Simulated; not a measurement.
# Sn4Co2, PBEsol: a self-consistent calculation at fixed positions

Program: an electronic-structure code (development build), plane waves with its own PAW datasets. The cell matches entry 1524261 of the Crystallography Open Database, at 1.013 times its volume per atom.

## Input

Lengths are in Å, energies in eV and positions fractional. Keys for the starting density, mixing and convergence are left out.

```yaml
crystal:
  lattice:
    - [-3.196164, 3.196164, 2.740215]
    - [3.196164, -3.196164, 2.740215]
    - [3.196164, 3.196164, -2.740215]
  atoms:
    - { symbol: Sn, position: [0.658, 0.158, 0.816] }
    - { symbol: Sn, position: [0.158, 0.342, 0.5] }
    - { symbol: Sn, position: [0.342, 0.842, 0.184] }
    - { symbol: Sn, position: [0.842, 0.658, 0.5] }
    - { symbol: Co, position: [0.25, 0.25, 0.0] }
    - { symbol: Co, position: [0.75, 0.75, 0.0] }
kpoints:
  mp_grid: { grid: [4, 4, 4], shift: [0.5, 0.5, 0.5] }
magnetization:
  spin_polarized: false
scf:
  occupations: { method: fermi_dirac }
  lower_state_search: "off"
hamiltonian:
  pseudopotentials: { kind: paw }
  xc: pbesol
basis:
  ecutwfc: 420
```

## Result

- Free energy: -33985.6643 eV per cell, -5664.2774 eV per atom (its zero depends on the PAW datasets)
- Energy extrapolated to zero smearing: -33985.6137 eV per cell
- Valence electrons: 90
- k-points at the start of the run: 11
- Spin: not polarised

Electrons near each atom are the smooth valence density's integral over a sphere (radii in Å: Sn 1.40, Co 1.39). The spheres may overlap, only waves up to 11 Å⁻¹ are summed, and the values aren't ionic charges.

| Atom | Electrons |
|---|---|
| Sn 1 | 12.29 |
| Sn 2 | 12.29 |
| Sn 3 | 12.29 |
| Sn 4 | 12.29 |
| Co 5 | 16.65 |
| Co 6 | 16.65 |

Long-wave Fourier components of the smooth valence density, as its integral over the cell times exp(-iG·r), in electrons:

| h k l | d, Å | Re | Im |
|---|---|---|---|
| 0 0 1 | 4.520 | 16.8 | 0.00 |
| 1 -1 0 | 4.520 | 16.8 | 0.00 |
| 1 -1 1 | 3.196 | 12.3 | 0.00 |
| 1 -1 -1 | 3.196 | 12.3 | 0.00 |
| 1 1 -1 | 2.740 | 5.96 | 0.00 |
| 0 1 1 | 2.535 | 21.2 | 0.00 |
| 0 1 -2 | 2.535 | -21.2 | 0.00 |
| 1 0 1 | 2.535 | -21.2 | 0.00 |
| 1 0 -2 | 2.535 | 21.2 | 0.00 |
| 1 -2 0 | 2.535 | -21.2 | 0.00 |
| 1 -2 1 | 2.535 | 21.2 | 0.00 |
| 2 -1 0 | 2.535 | 21.2 | 0.00 |
| 2 -1 -1 | 2.535 | -21.2 | 0.00 |
| 0 2 -1 | 2.343 | -29.3 | 0.00 |

This state isn't known to be the ground state.
